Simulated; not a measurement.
# Cr4V2C4, PBE: a self-consistent calculation at fixed positions

Program: an electronic-structure code (development build), plane waves with its own PAW datasets. The cell matches entry 1530865 of the Crystallography Open Database, at 1.000 times its volume per atom.

## Input

Lengths are in Å, energies in eV and positions fractional. Keys for the starting density, mixing and convergence are left out.

```yaml
crystal:
  lattice:
    - [2.853935, 0.0, 0.0]
    - [1.426967, -4.641893, 0.0]
    - [0.0, 0.0, -6.998839]
  atoms:
    - { symbol: Cr, position: [0.142, 0.716, 0.931] }
    - { symbol: Cr, position: [0.858, 0.284, 0.431] }
    - { symbol: Cr, position: [0.858, 0.284, 0.069] }
    - { symbol: Cr, position: [0.142, 0.716, 0.569] }
    - { symbol: V, position: [0.406, 0.188, 0.75] }
    - { symbol: V, position: [0.594, 0.812, 0.25] }
    - { symbol: C, position: [0.755, 0.49, 0.75] }
    - { symbol: C, position: [0.245, 0.51, 0.25] }
    - { symbol: C, position: [0.5, 0.0, 0.0] }
    - { symbol: C, position: [0.5, 0.0, 0.5] }
kpoints:
  mp_grid: { grid: [7, 4, 3], shift: [0.5, 0.5, 0.0] }
magnetization:
  spin_polarized: false
scf:
  occupations: { method: fermi_dirac }
  lower_state_search: "off"
hamiltonian:
  pseudopotentials: { kind: paw }
  xc: pbe
basis:
  ecutwfc: 420
```

## Result

- Free energy: -20341.6145 eV per cell, -2034.1615 eV per atom (its zero depends on the PAW datasets)
- Energy extrapolated to zero smearing: -20341.4900 eV per cell
- Valence electrons: 98
- k-points at the start of the run: 28
- Spin: not polarised

Electrons near each atom are the smooth valence density's integral over a sphere (radii in Å: Cr 1.40, V 1.40, C 1.06). The spheres may overlap, only waves up to 11 Å⁻¹ are summed, and the values aren't ionic charges.

| Atom | Electrons |
|---|---|
| Cr 1 | 14.18 |
| Cr 2 | 14.18 |
| Cr 3 | 14.18 |
| Cr 4 | 14.18 |
| V 5 | 13.32 |
| V 6 | 13.32 |
| C 7 | 3.94 |
| C 8 | 3.94 |
| C 9 | 4.23 |
| C 10 | 4.23 |

Long-wave Fourier components of the smooth valence density, as its integral over the cell times exp(-iG·r), in electrons:

| h k l | d, Å | Re | Im |
|---|---|---|---|
| 0 1 0 | 4.642 | -1.75 | 0.00 |
| 0 1 1 | 3.868 | 0.69 | 0.00 |
| 0 1 -1 | 3.868 | -0.69 | 0.00 |
| 0 0 2 | 3.499 | 8.15 | 0.00 |
| 0 1 2 | 2.794 | -2.22 | 0.00 |
| 0 1 -2 | 2.794 | -2.22 | 0.00 |
| 1 0 0 | 2.728 | 5.01 | 0.00 |
| 1 1 0 | 2.728 | 5.01 | 0.00 |
| 1 0 1 | 2.542 | 15.2 | 0.00 |
| 1 0 -1 | 2.542 | -15.2 | 0.00 |
| 1 1 1 | 2.542 | -15.2 | 0.00 |
| 1 1 -1 | 2.542 | 15.2 | 0.00 |
| 0 2 0 | 2.321 | -30.9 | 0.00 |
| 0 2 1 | 2.203 | 13.4 | 0.00 |

This state isn't known to be the ground state.
